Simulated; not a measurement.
# TmB2, a composed functional: a self-consistent calculation at fixed positions

Program: an electronic-structure code (development build), plane waves with its own PAW datasets. The cell is a known structure type with other elements put in, at an estimated volume. It was generated, and needn't be a real material.

## Input

Lengths are in Å, energies in eV and positions fractional. Keys for the starting density, mixing and convergence are left out.

```yaml
crystal:
  lattice:
    - [3.31093182, 0.0, 0.0]
    - [-1.65546641, 2.8673551, 0.0]
    - [0.0, 0.0, 3.34382211]
  atoms:
    - { symbol: Tm, position: [0.0, 0.0, 0.0] }
    - { symbol: B, position: [0.3333, 0.6667, 0.5] }
    - { symbol: B, position: [0.6666, 0.3333, 0.5] }
kpoints:
  mp_grid: { grid: [6, 6, 5], shift: [0.0, 0.0, 0.0] }
magnetization:
  spin_polarized: false
scf:
  occupations: { method: fermi_dirac }
  lower_state_search: "off"
hamiltonian:
  pseudopotentials: { kind: paw }
  xc: { exchange: { b88: 0.71, pbe: 0.29 }, correlation: vwn5 }
basis:
  ecutwfc: 420
```

## Result

- Free energy: -13336.6805 eV per cell, -4445.5602 eV per atom (its zero depends on the PAW datasets)
- Energy extrapolated to zero smearing: -13336.5214 eV per cell
- Valence electrons: 29
- k-points at the start of the run: 39
- Spin: not polarised

Electrons near each atom are the smooth valence density's integral over a sphere (radii in Å: Tm 1.40, B 1.15). The spheres may overlap, only waves up to 11 Å⁻¹ are summed, and the values aren't ionic charges.

| Atom | Electrons |
|---|---|
| Tm 1 | 21.33 |
| B 2 | 3.11 |
| B 3 | 3.11 |

Long-wave Fourier components of the smooth valence density, as its integral over the cell times exp(-iG·r), in electrons:

| h k l | d, Å | Re | Im |
|---|---|---|---|
| 0 0 1 | 3.344 | 13.5 | 0.00 |
| 0 1 0 | 2.867 | 14.0 | 0.00 |
| 1 -1 0 | 2.867 | 14.0 | 0.00 |
| 1 0 0 | 2.867 | 14.0 | 0.00 |
| 0 1 1 | 2.177 | 13.3 | 0.00 |
| 0 1 -1 | 2.177 | 13.3 | 0.00 |
| 1 0 1 | 2.177 | 13.3 | 0.00 |
| 1 0 -1 | 2.177 | 13.3 | 0.00 |
| 1 -1 1 | 2.177 | 13.3 | 0.00 |
| 1 -1 -1 | 2.177 | 13.3 | 0.00 |
| 0 0 2 | 1.672 | 9.73 | 0.00 |
| 1 1 0 | 1.655 | 9.58 | 0.00 |
| 1 -2 0 | 1.655 | 9.58 | 0.00 |
| 2 -1 0 | 1.655 | 9.58 | 0.00 |

This state isn't known to be the ground state.
